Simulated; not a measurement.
# Cu2C2O6, r2SCAN +U: a self-consistent calculation at fixed positions

Program: an electronic-structure code (development build), plane waves with its own PAW datasets. The cell is disordered. It was generated, and needn't be a real material.

## Input

Lengths are in Å, energies in eV and positions fractional. Keys for the starting density, mixing and convergence are left out.

```yaml
crystal:
  lattice:
    - [5.826017, -0.001746, 1.173581]
    - [-1.160235, 4.777718, 0.956175]
    - [0.23964, 0.618797, 4.350117]
  atoms:
    - { symbol: Cu, position: [0.353838, 0.490984, 0.835149] }
    - { symbol: Cu, position: [0.732916, 0.466502, 0.165657] }
    - { symbol: C, position: [0.98644, 0.128373, 0.330658] }
    - { symbol: C, position: [0.030026, 0.960747, 0.815141] }
    - { symbol: O, position: [0.70251, 0.95286, 0.179865] }
    - { symbol: O, position: [0.17169, 0.576117, 0.376861] }
    - { symbol: O, position: [0.387894, 0.073023, 0.584195] }
    - { symbol: O, position: [0.872489, 0.685088, 0.541784] }
    - { symbol: O, position: [0.406517, 0.956323, 0.047274] }
    - { symbol: O, position: [0.850367, 0.266189, 0.717389] }
kpoints:
  mp_grid: { grid: [3, 4, 5], shift: [0.5, 0.0, 0.0] }
magnetization:
  spin_polarized: false
scf:
  occupations: { method: fermi_dirac, width: 0.0768 }
  lower_state_search: "off"
hamiltonian:
  pseudopotentials: { kind: paw }
  xc: r2scan
  hubbard:
    projectors: all-electron-ortho-atomic
    sites: [{ species: Cu, l: d, u_eff: 4.89 }]
basis:
  ecutwfc: 500
```

## Result

- Free energy: -17140.6581 eV per cell, -1714.0658 eV per atom (its zero depends on the PAW datasets)
- Energy extrapolated to zero smearing: -17140.6173 eV per cell
- Valence electrons: 82
- k-points at the start of the run: 31
- Spin: not polarised

Electrons near each atom are the smooth valence density's integral over a sphere (radii in Å: Cu 1.40, C 1.06, O 0.95). The spheres may overlap, only waves up to 11 Å⁻¹ are summed, and the values aren't ionic charges.

| Atom | Electrons |
|---|---|
| Cu 1 | 17.85 |
| Cu 2 | 17.98 |
| C 3 | 2.97 |
| C 4 | 2.94 |
| O 5 | 5.27 |
| O 6 | 5.23 |
| O 7 | 5.28 |
| O 8 | 5.28 |
| O 9 | 5.19 |
| O 10 | 5.31 |

Eigenvalues of the Hubbard occupation matrices (for one spin):

- Cu 1 3d: 0.97 0.99 0.99 0.99 0.99
- Cu 2 3d: 0.96 0.97 0.99 0.99 0.99

Long-wave Fourier components of the smooth valence density, as the integral over the cell of the density times exp(-iG·r), in electrons:

| h k l | d, Å | Re | Im |
|---|---|---|---|
| 1 0 0 | 5.510 | -6.72 | 5.23 |
| 0 1 0 | 4.557 | -20.6 | -3.18 |
| 1 -1 0 | 4.152 | -0.20 | -3.29 |
| 0 0 1 | 3.950 | 9.26 | -0.74 |
| 1 0 1 | 3.870 | 9.73 | -1.81 |
| 0 1 1 | 3.767 | -4.54 | -3.01 |
| 1 1 1 | 3.223 | -5.80 | 1.97 |
| 1 1 0 | 3.098 | 6.01 | -0.73 |
| 1 -1 -1 | 3.007 | 17.3 | -6.74 |
| 1 0 -1 | 2.803 | -30.7 | 5.98 |
| 2 0 0 | 2.755 | -18.7 | 20.1 |
| 1 -1 1 | 2.736 | -10.1 | 11.9 |
| 2 -1 0 | 2.734 | 17.4 | -6.53 |
| 2 0 1 | 2.718 | -30.8 | 13.6 |

This state isn't known to be the ground state.
